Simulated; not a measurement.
# NiCl, HSE06: a self-consistent calculation at fixed positions

Program: an electronic-structure code (development build), plane waves with its own PAW datasets. The cell is a known structure type with other elements put in, at an estimated volume. It was generated, and needn't be a real material.

## Input

Lengths are in Å, energies in eV and positions fractional. Keys for the starting density, mixing and convergence are left out.

```yaml
crystal:
  lattice:
    - [3.399039, 0.0, 0.0]
    - [0.0, 3.399039, 0.0]
    - [0.0, 0.0, 3.399039]
  atoms:
    - { symbol: Ni, position: [0.0, 0.0, 0.0] }
    - { symbol: Cl, position: [0.5, 0.5, 0.5] }
kpoints:
  mp_grid: { grid: [3, 3, 3], shift: [0, 0, 0] }
magnetization:
  spin_polarized: false
scf:
  occupations: { method: fermi_dirac }
hamiltonian:
  pseudopotentials: { kind: paw }
  xc: hse06
basis:
  ecutwfc: 420
```

## Result

The hybrid ran on the mesh above. Its free energy and density were then corrected to a 5×5×5 mesh, by adding the change that a PBE run showed between the two meshes.

- Free energy: -6916.2205 eV per cell, -3458.1103 eV per atom (its zero depends on the PAW datasets)
- Valence electrons: 25
- k-points at the start of the run: 4
- Spin: not polarised

Electrons near each atom are the smooth valence density's integral over a sphere (radii in Å: Ni 1.38, Cl 1.28). The spheres may overlap, only waves up to 11 Å⁻¹ are summed, and the values aren't ionic charges.

| Atom | Electrons |
|---|---|
| Ni 1 | 16.86 |
| Cl 2 | 6.14 |

Long-wave Fourier components of the smooth valence density, as its integral over the cell times exp(-iG·r), in electrons:

| h k l | d, Å | Re | Im |
|---|---|---|---|
| 0 0 1 | 3.399 | 10.2 | 0.00 |
| 0 1 0 | 3.399 | 10.2 | 0.00 |
| 1 0 0 | 3.399 | 10.2 | 0.00 |
| 0 1 1 | 2.404 | 14.5 | 0.00 |
| 0 1 -1 | 2.404 | 14.5 | 0.00 |
| 1 0 1 | 2.404 | 14.5 | 0.00 |
| 1 0 -1 | 2.404 | 14.5 | 0.00 |
| 1 1 0 | 2.404 | 14.5 | 0.00 |
| 1 -1 0 | 2.404 | 14.5 | 0.00 |
| 1 1 1 | 1.962 | 9.29 | 0.00 |
| 1 1 -1 | 1.962 | 9.29 | 0.00 |
| 1 -1 1 | 1.962 | 9.29 | 0.00 |
| 1 -1 -1 | 1.962 | 9.29 | 0.00 |
| 0 0 2 | 1.700 | 9.88 | 0.00 |

A later search on this cell and these settings reached a state 253 meV per atom lower, so the state above isn't the ground state.
